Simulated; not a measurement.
# Fe2In4Se8, a composed functional: a self-consistent calculation at fixed positions

Program: an electronic-structure code (development build), plane waves with its own PAW datasets. The cell is a known structure type with other elements put in, then strained and with its atoms displaced. It was generated, and needn't be a real material.

## Input

Lengths are in Å, energies in eV and positions fractional. Keys for the starting density, mixing and convergence are left out.

```yaml
crystal:
  lattice:
    - [-0.030287, 5.51441, 5.757367]
    - [5.634266, 0.063126, 5.663953]
    - [5.638287, 5.425018, 0.059105]
  atoms:
    - { symbol: Fe, position: [0.997572, 0.997361, 0.999631] }
    - { symbol: Fe, position: [0.251735, 0.256384, 0.248549] }
    - { symbol: In, position: [0.620534, 0.624351, 0.627092] }
    - { symbol: In, position: [0.131443, 0.622784, 0.626506] }
    - { symbol: In, position: [0.628011, 0.627893, 0.121378] }
    - { symbol: In, position: [0.623636, 0.125282, 0.623301] }
    - { symbol: Se, position: [0.38746, 0.381546, 0.393859] }
    - { symbol: Se, position: [0.393979, 0.865906, 0.876061] }
    - { symbol: Se, position: [0.378539, 0.386133, 0.855093] }
    - { symbol: Se, position: [0.860129, 0.403854, 0.865679] }
    - { symbol: Se, position: [0.840788, 0.38625, 0.386422] }
    - { symbol: Se, position: [0.861722, 0.873928, 0.862275] }
    - { symbol: Se, position: [0.387987, 0.852413, 0.3789] }
    - { symbol: Se, position: [0.862166, 0.866453, 0.4008] }
kpoints:
  mp_grid: { grid: [3, 3, 3], shift: [0.5, 0.0, 0.5] }
magnetization:
  spin_polarized: false
scf:
  occupations: { method: fermi_dirac, width: 0.0183 }
  lower_state_search: "off"
hamiltonian:
  pseudopotentials: { kind: paw }
  xc:
    exchange: { pbe: { weight: 1.0, kappa: 1.253, mu: 0.2787 } }
    correlation: lyp
basis:
  ecutwfc: 420
```

## Result

- Free energy: -75661.9879 eV per cell, -5404.4277 eV per atom (its zero depends on the PAW datasets)
- Energy extrapolated to zero smearing: -75661.9850 eV per cell
- Valence electrons: 212
- k-points at the start of the run: 14
- Spin: not polarised

Electrons near each atom are the smooth valence density's integral over a sphere (radii in Å: Fe 1.40, In 1.40, Se 1.40). The spheres may overlap, only waves up to 11 Å⁻¹ are summed, and the values aren't ionic charges.

| Atom | Electrons |
|---|---|
| Fe 1 | 15.20 |
| Fe 2 | 15.16 |
| In 3 | 11.51 |
| In 4 | 11.48 |
| In 5 | 11.52 |
| In 6 | 11.54 |
| Se 7 | 15.13 |
| Se 8 | 15.09 |
| Se 9 | 15.12 |
| Se 10 | 15.09 |
| Se 11 | 15.10 |
| Se 12 | 15.11 |
| Se 13 | 15.09 |
| Se 14 | 15.08 |

Long-wave Fourier components of the smooth valence density, as its integral over the cell times exp(-iG·r), in electrons:

| h k l | d, Å | Re | Im |
|---|---|---|---|
| 1 0 0 | 6.534 | -10.0 | 8.73 |
| 1 1 1 | 6.487 | -8.05 | -7.08 |
| 0 0 1 | 6.394 | -7.15 | 8.07 |
| 0 1 0 | 6.389 | -8.03 | 7.88 |
| 1 1 0 | 5.679 | 0.76 | 1.09 |
| 0 1 1 | 5.651 | 1.31 | 0.60 |
| 1 0 1 | 5.437 | 1.21 | -0.07 |
| 1 0 -1 | 4.018 | 27.0 | -2.15 |
| 1 2 1 | 3.994 | 27.0 | 0.15 |
| 2 1 1 | 3.982 | 27.6 | 0.74 |
| 1 -1 0 | 3.927 | 27.2 | 0.44 |
| 1 1 2 | 3.909 | 27.2 | 1.01 |
| 0 1 -1 | 3.875 | 26.6 | 1.92 |
| 2 1 0 | 3.443 | 23.9 | 23.3 |

This state isn't known to be the ground state.
